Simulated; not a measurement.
# Yb2Ta2Se6Zn2, r2SCAN: a self-consistent calculation at fixed positions

Program: an electronic-structure code (development build), plane waves with its own PAW datasets. The cell is a known structure type with other elements put in, at an estimated volume. It was generated, and needn't be a real material.

## Input

Lengths are in Å, energies in eV and positions fractional. Keys for the starting density, mixing and convergence are left out.

```yaml
crystal:
  lattice:
    - [3.790928, 0.0, 0.0]
    - [1.895464, -7.324444, 0.0]
    - [0.0, 0.0, -10.028101]
  atoms:
    - { symbol: Yb, position: [0.0, 0.0, 0.0] }
    - { symbol: Yb, position: [0.0, 0.0, 0.5] }
    - { symbol: Ta, position: [0.74146, 0.51708, 0.75] }
    - { symbol: Ta, position: [0.25854, 0.48292, 0.25] }
    - { symbol: Se, position: [0.38274, 0.23452, 0.94461] }
    - { symbol: Se, position: [0.61726, 0.76548, 0.44461] }
    - { symbol: Se, position: [0.61726, 0.76548, 0.05539] }
    - { symbol: Se, position: [0.38274, 0.23452, 0.55539] }
    - { symbol: Se, position: [0.05479, 0.89042, 0.75] }
    - { symbol: Se, position: [0.94521, 0.10958, 0.25] }
    - { symbol: Zn, position: [0.46031, 0.07938, 0.75] }
    - { symbol: Zn, position: [0.53969, 0.92062, 0.25] }
kpoints:
  mp_grid: { grid: [5, 3, 2], shift: [0.5, 0.0, 0.5] }
magnetization:
  spin_polarized: false
scf:
  occupations: { method: fermi_dirac }
  lower_state_search: standard
hamiltonian:
  pseudopotentials: { kind: paw }
  xc: r2scan
basis:
  ecutwfc: 500
```

## Result

- Free energy: -87018.8973 eV per cell, -7251.5748 eV per atom (its zero depends on the PAW datasets)
- Energy extrapolated to zero smearing: -87018.6550 eV per cell
- Valence electrons: 194
- k-points at the start of the run: 8
- Spin: not polarised

Electrons near each atom are the smooth valence density's integral over a sphere (radii in Å: Yb 1.40, Ta 1.40, Se 1.40, Zn 1.40). The spheres may overlap, only waves up to 11 Å⁻¹ are summed, and the values aren't ionic charges.

| Atom | Electrons |
|---|---|
| Yb 1 | 22.48 |
| Yb 2 | 22.48 |
| Ta 3 | 10.55 |
| Ta 4 | 10.55 |
| Se 5 | 15.28 |
| Se 6 | 15.28 |
| Se 7 | 15.28 |
| Se 8 | 15.28 |
| Se 9 | 15.39 |
| Se 10 | 15.39 |
| Zn 11 | 11.89 |
| Zn 12 | 11.89 |

Long-wave Fourier components of the smooth valence density, as its integral over the cell times exp(-iG·r), in electrons:

| h k l | d, Å | Re | Im |
|---|---|---|---|
| 0 1 0 | 7.324 | 70.1 | 0.00 |
| 0 1 1 | 5.915 | 9.30 | 0.00 |
| 0 1 -1 | 5.915 | -9.30 | 0.00 |
| 0 0 2 | 5.014 | 15.8 | 0.00 |
| 0 1 2 | 4.138 | 22.4 | 0.00 |
| 0 1 -2 | 4.138 | 22.4 | 0.00 |
| 1 0 0 | 3.670 | 4.58 | 0.00 |
| 1 1 0 | 3.670 | 4.58 | 0.00 |
| 0 2 0 | 3.662 | 18.8 | 0.00 |
| 1 0 1 | 3.446 | 8.64 | 0.00 |
| 1 0 -1 | 3.446 | -8.64 | 0.00 |
| 1 1 1 | 3.446 | -8.64 | 0.00 |
| 1 1 -1 | 3.446 | 8.64 | 0.00 |
| 0 2 1 | 3.440 | -1.84 | 0.00 |

This state isn't known to be the ground state.
